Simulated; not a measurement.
# Tl3Cl3O12, PBE: a self-consistent calculation at fixed positions

Program: an electronic-structure code (development build), plane waves with its own PAW datasets. The cell is a slab in vacuum. It was generated, and needn't be a real material.

## Input

Lengths are in Å, energies in eV and positions fractional. Keys for the starting density, mixing and convergence are left out.

```yaml
crystal:
  lattice:
    - [5.444463, 0.0, 0.0]
    - [-2.722523, -4.707552, 0.0]
    - [0.0, 0.0, 27.28541661]
  atoms:
    - { symbol: Tl, position: [0.567592, 0.432605, 0.28448601] }
    - { symbol: Tl, position: [0.887111, 0.094033, 0.44917034] }
    - { symbol: Tl, position: [0.235522, 0.762926, 0.60873644] }
    - { symbol: Cl, position: [0.239065, 0.768237, 0.36532518] }
    - { symbol: Cl, position: [0.552394, 0.418888, 0.53164442] }
    - { symbol: Cl, position: [0.905102, 0.105478, 0.69100832] }
    - { symbol: O, position: [0.403681, 0.109866, 0.38970306] }
    - { symbol: O, position: [0.7119, 0.771725, 0.55393563] }
    - { symbol: O, position: [0.07174, 0.452516, 0.71551399] }
    - { symbol: O, position: [0.415076, 0.615116, 0.38677826] }
    - { symbol: O, position: [0.701902, 0.281869, 0.54990434] }
    - { symbol: O, position: [0.070945, 0.928023, 0.71447291] }
    - { symbol: O, position: [0.222372, 0.784665, 0.30623149] }
    - { symbol: O, position: [0.551882, 0.428451, 0.47024306] }
    - { symbol: O, position: [0.912923, 0.124928, 0.62873952] }
    - { symbol: O, position: [0.883272, 0.597522, 0.38736307] }
    - { symbol: O, position: [0.222629, 0.26716, 0.55112132] }
    - { symbol: O, position: [0.560396, 0.930541, 0.71289362] }
kpoints:
  mp_grid: { grid: [4, 4, 1], shift: [0.0, 0.0, 0.0] }
magnetization:
  spin_polarized: false
scf:
  occupations: { method: fermi_dirac }
hamiltonian:
  pseudopotentials: { kind: paw }
  xc: pbe
basis:
  ecutwfc: 420
efield:
  axis: 3
  dipole_correction: true
```

## Result

- Free energy: -44344.3130 eV per cell, -2463.5729 eV per atom (its zero depends on the PAW datasets)
- Energy extrapolated to zero smearing: -44344.2316 eV per cell
- Valence electrons: 132
- k-points at the start of the run: 10
- Spin: not polarised

Electrons near each atom are the smooth valence density's integral over a sphere (radii in Å: Tl 1.40, Cl 1.28, O 0.95). The spheres may overlap, only waves up to 11 Å⁻¹ are summed, and the values aren't ionic charges.

| Atom | Electrons |
|---|---|
| Tl 1 | 11.05 |
| Tl 2 | 11.07 |
| Tl 3 | 11.08 |
| Cl 4 | 7.47 |
| Cl 5 | 8.32 |
| Cl 6 | 7.08 |
| O 7 | 5.47 |
| O 8 | 5.46 |
| O 9 | 5.37 |
| O 10 | 5.53 |
| O 11 | 5.88 |
| O 12 | 5.39 |
| O 13 | 5.64 |
| O 14 | 5.55 |
| O 15 | 5.49 |
| O 16 | 5.43 |
| O 17 | 5.58 |
| O 18 | 5.40 |

Long-wave Fourier components of the smooth valence density, as its integral over the cell times exp(-iG·r), in electrons:

| h k l | d, Å | Re | Im |
|---|---|---|---|
| 0 0 1 | 27.285 | -85.6 | 3.43 |
| 0 0 2 | 13.643 | 3.47 | -0.61 |
| 0 0 3 | 9.095 | 26.0 | -3.35 |
| 0 0 4 | 6.821 | -2.51 | -0.97 |
| 0 0 5 | 5.457 | -8.12 | 11.7 |
| 1 -1 0 | 4.713 | -0.18 | -1.22 |
| 1 0 0 | 4.713 | -2.75 | -0.53 |
| 0 1 0 | 4.708 | -0.41 | -0.01 |
| 1 -1 1 | 4.644 | -23.8 | -4.38 |
| 1 -1 -1 | 4.644 | 17.2 | 3.88 |
| 1 0 1 | 4.644 | 1.58 | 16.8 |
| 1 0 -1 | 4.644 | 4.89 | -22.6 |
| 0 1 1 | 4.639 | 3.87 | 21.7 |
| 0 1 -1 | 4.639 | -2.45 | -14.6 |

This state isn't known to be the ground state.
